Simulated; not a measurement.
# HfF6Rb2, PBEsol with spin-orbit coupling: a self-consistent calculation at fixed positions

Program: an electronic-structure code (development build), plane waves with its own PAW datasets. The cell is strained, with displaced atoms. It was generated, and needn't be a real material.

## Input

Lengths are in Å, energies in eV and positions fractional. Keys for the starting density, mixing and convergence are left out.

```yaml
crystal:
  lattice:
    - [6.015729, -0.081943, -0.036372]
    - [-3.078829, 5.16501, 0.01184]
    - [-0.028551, -0.005752, 4.704757]
  atoms:
    - { symbol: Hf, position: [0.004432, 0.024105, 0.979163] }
    - { symbol: F, position: [0.217282, 0.848484, 0.18489] }
    - { symbol: F, position: [0.15761, 0.343698, 0.194142] }
    - { symbol: F, position: [0.640097, 0.815229, 0.19046] }
    - { symbol: F, position: [0.863674, 0.209832, 0.795326] }
    - { symbol: F, position: [0.298059, 0.168466, 0.794445] }
    - { symbol: F, position: [0.830918, 0.666482, 0.797684] }
    - { symbol: Rb, position: [0.344196, 0.683633, 0.681374] }
    - { symbol: Rb, position: [0.671604, 0.323734, 0.324224] }
kpoints:
  mp_grid: { grid: [4, 4, 4], shift: [0.5, 0.0, 0.5] }
magnetization:
  noncollinear: true
  spin_orbit: true
scf:
  occupations: { method: fermi_dirac }
hamiltonian:
  pseudopotentials: { kind: paw_fr }
  xc: pbesol
basis:
  ecutwfc: 420
```

## Result

- Free energy: -26866.0713 eV per cell, -2985.1190 eV per atom (its zero depends on the PAW datasets)
- Energy extrapolated to zero smearing: -26866.0713 eV per cell
- Valence electrons: 86
- k-points at the start of the run: 32
- Spin: spinor wavefunctions, with every site's spin moment under 0.01 μB

Electrons near each atom are the smooth valence density's integral over a sphere (radii in Å: Hf 1.40, F 0.96, Rb 1.40). The spheres may overlap, only waves up to 11 Å⁻¹ are summed, and the values aren't ionic charges.

| Atom | Electrons |
|---|---|
| Hf 1 | 25.13 |
| F 2 | 6.68 |
| F 3 | 6.76 |
| F 4 | 6.70 |
| F 5 | 6.77 |
| F 6 | 6.89 |
| F 7 | 6.72 |
| Rb 8 | 7.48 |
| Rb 9 | 7.47 |

Long-wave Fourier components of the smooth valence density, as its integral over the cell times exp(-iG·r), in electrons:

| h k l | d, Å | Re | Im |
|---|---|---|---|
| 1 -1 0 | 5.250 | 19.6 | 4.99 |
| 1 0 0 | 5.125 | 21.3 | -2.68 |
| 0 1 0 | 5.123 | 20.3 | -3.46 |
| 0 0 1 | 4.705 | 28.3 | 3.31 |
| 1 -1 -1 | 3.520 | 19.8 | -2.08 |
| 1 -1 1 | 3.487 | 24.8 | 8.34 |
| 1 0 -1 | 3.486 | 24.4 | -8.09 |
| 0 1 -1 | 3.470 | 19.0 | -3.63 |
| 0 1 1 | 3.460 | 24.4 | -0.37 |
| 1 0 1 | 3.446 | 20.6 | 4.32 |
| 2 -1 0 | 3.007 | 16.0 | 2.01 |
| 1 -2 0 | 3.005 | 14.2 | 3.40 |
| 1 1 0 | 2.935 | 13.3 | -11.0 |
| 2 -2 0 | 2.625 | 1.23 | 2.61 |

This state isn't known to be the ground state.
